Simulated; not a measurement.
# YKS2, a composed functional: a self-consistent calculation at fixed positions

Program: an electronic-structure code (development build), plane waves with its own PAW datasets. The cell is strained, with displaced atoms. It was generated, and needn't be a real material.

## Input

Lengths are in Å, energies in eV and positions fractional. Keys for the starting density, mixing and convergence are left out.

```yaml
crystal:
  lattice:
    - [4.090947, 0.026887, 0.093681]
    - [-2.022189, 3.451478, 0.002723]
    - [0.154403, -2.206135, 7.292714]
  atoms:
    - { symbol: "Y", position: [0.475745, 0.008258, 0.515312] }
    - { symbol: K, position: [0.02762, 0.996106, 0.998311] }
    - { symbol: S, position: [0.220595, 0.457558, 0.699516] }
    - { symbol: S, position: [0.770734, 0.505471, 0.291285] }
kpoints:
  mp_grid: { grid: [5, 5, 3], shift: [0.0, 0.5, 0.0] }
magnetization:
  spin_polarized: false
scf:
  occupations: { method: gaussian, width: 0.0131 }
  lower_state_search: "off"
hamiltonian:
  pseudopotentials: { kind: paw }
  xc:
    exchange: { pbe: { weight: 1.0, kappa: 0.839, mu: 0.145 } }
    correlation: pbe
basis:
  ecutwfc: 420
```

## Result

- Free energy: -7102.3215 eV per cell, -1775.5804 eV per atom (its zero depends on the PAW datasets)
- Energy extrapolated to zero smearing: -7102.3215 eV per cell
- Valence electrons: 32
- k-points at the start of the run: 38
- Spin: not polarised

Electrons near each atom are the smooth valence density's integral over a sphere (radii in Å: Y 1.40, K 1.40, S 1.32). The spheres may overlap, only waves up to 11 Å⁻¹ are summed, and the values aren't ionic charges.

| Atom | Electrons |
|---|---|
| Y 1 | 8.83 |
| K 2 | 7.86 |
| S 3 | 5.42 |
| S 4 | 5.32 |

Long-wave Fourier components of the smooth valence density, as the integral over the cell of the density times exp(-iG·r), in electrons:

| h k l | d, Å | Re | Im |
|---|---|---|---|
| 0 0 1 | 7.318 | -4.46 | 0.83 |
| 0 0 2 | 3.659 | 6.12 | -1.44 |
| 1 0 0 | 3.524 | 0.71 | -1.92 |
| 1 -1 0 | 3.444 | -0.34 | -2.32 |
| 0 1 -1 | 3.407 | 0.62 | -0.09 |
| 1 -1 1 | 3.360 | 5.17 | -0.01 |
| 0 1 0 | 3.330 | 5.11 | -0.90 |
| 1 0 -1 | 3.317 | 4.79 | 0.44 |
| 1 0 1 | 3.050 | 15.4 | -0.25 |
| 1 -1 -1 | 2.919 | 14.5 | -0.12 |
| 0 1 -2 | 2.893 | 14.4 | 0.97 |
| 1 -1 2 | 2.772 | 2.37 | -0.99 |
| 0 1 1 | 2.757 | 1.88 | 1.15 |
| 1 0 -2 | 2.686 | 1.90 | -2.49 |

This state isn't known to be the ground state.
